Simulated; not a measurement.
# P6Sr6Ag6, PBE: a self-consistent calculation at fixed positions

Program: an electronic-structure code (development build), plane waves with its own PAW datasets. The cell is a slab in vacuum. It was generated, and needn't be a real material.

## Input

Lengths are in Å, energies in eV and positions fractional. Keys for the starting density, mixing and convergence are left out.

```yaml
crystal:
  lattice:
    - [7.702388, 0.0, 0.0]
    - [3.817324, -8.708609, 0.0]
    - [0.0, 0.0, 18.085883]
  atoms:
    - { symbol: P, position: [0.403459, 0.266956, 0.023372] }
    - { symbol: P, position: [0.839036, 0.354264, 0.126392] }
    - { symbol: P, position: [0.331641, 0.399793, 0.251219] }
    - { symbol: P, position: [0.98745, 0.825125, 0.075743] }
    - { symbol: P, position: [0.378968, 0.87078, 0.19687] }
    - { symbol: P, position: [0.916552, 0.896618, 0.305105] }
    - { symbol: Sr, position: [0.186942, 0.035493, 0.046259] }
    - { symbol: Sr, position: [0.664463, 0.064774, 0.151981] }
    - { symbol: Sr, position: [0.095338, 0.159969, 0.286522] }
    - { symbol: Sr, position: [0.403339, 0.576407, 0.087824] }
    - { symbol: Sr, position: [0.843567, 0.632223, 0.211692] }
    - { symbol: Sr, position: [0.339113, 0.719819, 0.343485] }
    - { symbol: Ag, position: [0.611609, 0.807701, 0.080353] }
    - { symbol: Ag, position: [0.091753, 0.867301, 0.201032] }
    - { symbol: Ag, position: [0.545367, 0.91854, 0.299887] }
    - { symbol: Ag, position: [0.751666, 0.257142, 0.010762] }
    - { symbol: Ag, position: [0.199836, 0.334809, 0.128758] }
    - { symbol: Ag, position: [0.665189, 0.383758, 0.246395] }
kpoints:
  mp_grid: { grid: [3, 2, 1], shift: [0.5, 0.0, 0.0] }
magnetization:
  spin_polarized: false
scf:
  occupations: { method: fermi_dirac }
  lower_state_search: "off"
hamiltonian:
  pseudopotentials: { kind: paw }
  xc: pbe
basis:
  ecutwfc: 420
```

## Result

- Free energy: -71346.2806 eV per cell, -3963.6823 eV per atom (its zero depends on the PAW datasets)
- Energy extrapolated to zero smearing: -71346.1413 eV per cell
- Valence electrons: 204
- k-points at the start of the run: 4
- Spin: not polarised

Electrons near each atom are the smooth valence density's integral over a sphere (radii in Å: P 1.39, Sr 1.40, Ag 1.40). The spheres may overlap, only waves up to 11 Å⁻¹ are summed, and the values aren't ionic charges.

| Atom | Electrons |
|---|---|
| P 1 | 4.34 |
| P 2 | 4.40 |
| P 3 | 4.25 |
| P 4 | 4.35 |
| P 5 | 4.73 |
| P 6 | 4.47 |
| Sr 7 | 8.01 |
| Sr 8 | 8.06 |
| Sr 9 | 7.97 |
| Sr 10 | 8.00 |
| Sr 11 | 8.02 |
| Sr 12 | 8.01 |
| Ag 13 | 18.02 |
| Ag 14 | 18.51 |
| Ag 15 | 18.09 |
| Ag 16 | 18.00 |
| Ag 17 | 18.13 |
| Ag 18 | 18.09 |

Long-wave Fourier components of the smooth valence density, as the integral over the cell of the density times exp(-iG·r), in electrons:

| h k l | d, Å | Re | Im |
|---|---|---|---|
| 0 0 1 | 18.086 | 79.0 | -142 |
| 0 0 2 | 9.043 | -36.5 | -59.1 |
| 0 1 0 | 8.709 | 18.7 | -1.00 |
| 0 1 1 | 7.846 | 11.9 | -31.0 |
| 0 1 -1 | 7.846 | -10.5 | -4.41 |
| 1 0 0 | 7.054 | -17.9 | 9.82 |
| 1 1 0 | 7.034 | 11.4 | -13.4 |
| 1 0 1 | 6.572 | -1.14 | 20.1 |
| 1 0 -1 | 6.572 | -2.54 | -0.72 |
| 1 1 1 | 6.556 | -4.95 | -3.19 |
| 1 1 -1 | 6.556 | 13.6 | 2.06 |
| 0 1 2 | 6.273 | -9.00 | -12.2 |
| 0 1 -2 | 6.273 | 0.81 | -24.0 |
| 0 0 3 | 6.029 | 9.69 | 0.04 |

This state isn't known to be the ground state.
